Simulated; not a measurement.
# Au4Yb4Mg4, PBE: a self-consistent calculation at fixed positions

Program: an electronic-structure code (development build), plane waves with its own PAW datasets. The cell is strained, with displaced atoms. It was generated, and needn't be a real material.

## Input

Lengths are in Å, energies in eV and positions fractional. Keys for the starting density, mixing and convergence are left out.

```yaml
crystal:
  lattice:
    - [7.414628, 0.024909, 0.022567]
    - [0.014714, 4.376016, 0.014478]
    - [0.026424, 0.028697, 8.693954]
  atoms:
    - { symbol: Au, position: [0.257423, 0.250416, 0.37204] }
    - { symbol: Au, position: [0.236564, 0.75442, 0.871295] }
    - { symbol: Au, position: [0.768562, 0.264546, 0.128597] }
    - { symbol: Au, position: [0.73873, 0.74952, 0.623542] }
    - { symbol: Yb, position: [0.037705, 0.27183, 0.674651] }
    - { symbol: Yb, position: [0.462984, 0.746149, 0.182727] }
    - { symbol: Yb, position: [0.534991, 0.251192, 0.828334] }
    - { symbol: Yb, position: [0.962147, 0.75306, 0.329636] }
    - { symbol: Mg, position: [0.133998, 0.241092, 0.057441] }
    - { symbol: Mg, position: [0.358613, 0.744836, 0.559387] }
    - { symbol: Mg, position: [0.651013, 0.248045, 0.439873] }
    - { symbol: Mg, position: [0.856626, 0.752298, 0.949482] }
kpoints:
  mp_grid: { grid: [3, 4, 2], shift: [0.5, 0.5, 0.0] }
magnetization:
  spin_polarized: false
scf:
  occupations: { method: fermi_dirac }
  lower_state_search: "off"
hamiltonian:
  pseudopotentials: { kind: paw }
  xc: pbe
basis:
  ecutwfc: 420
```

## Result

- Free energy: -115480.8605 eV per cell, -9623.4050 eV per atom (its zero depends on the PAW datasets)
- Energy extrapolated to zero smearing: -115480.6238 eV per cell
- Valence electrons: 212
- k-points at the start of the run: 12
- Spin: not polarised

Electrons near each atom are the smooth valence density's integral over a sphere (radii in Å: Au 1.40, Yb 1.40, Mg 1.40). The spheres may overlap, only waves up to 11 Å⁻¹ are summed, and the values aren't ionic charges.

| Atom | Electrons |
|---|---|
| Au 1 | 17.89 |
| Au 2 | 17.89 |
| Au 3 | 17.91 |
| Au 4 | 17.89 |
| Yb 5 | 21.99 |
| Yb 6 | 21.98 |
| Yb 7 | 21.97 |
| Yb 8 | 22.00 |
| Mg 9 | 9.00 |
| Mg 10 | 8.98 |
| Mg 11 | 9.00 |
| Mg 12 | 9.00 |

Long-wave Fourier components of the smooth valence density, as its integral over the cell times exp(-iG·r), in electrons:

| h k l | d, Å | Re | Im |
|---|---|---|---|
| 0 0 1 | 8.694 | -1.43 | -1.18 |
| 1 0 0 | 7.414 | 2.04 | 0.36 |
| 1 0 1 | 5.658 | -11.7 | -0.47 |
| 1 0 -1 | 5.625 | -14.3 | 0.14 |
| 0 1 0 | 4.376 | -3.56 | 0.25 |
| 0 0 2 | 4.347 | -22.6 | 1.75 |
| 0 1 1 | 3.919 | 15.6 | -3.18 |
| 0 1 -1 | 3.898 | -13.9 | -0.50 |
| 1 1 0 | 3.780 | -1.24 | -2.16 |
| 1 0 2 | 3.760 | 28.1 | 0.83 |
| 1 -1 0 | 3.757 | -1.12 | 0.40 |
| 1 0 -2 | 3.740 | -23.0 | 3.77 |
| 2 0 0 | 3.707 | 4.51 | 0.76 |
| 1 1 1 | 3.477 | 20.8 | -3.64 |

This state isn't known to be the ground state.
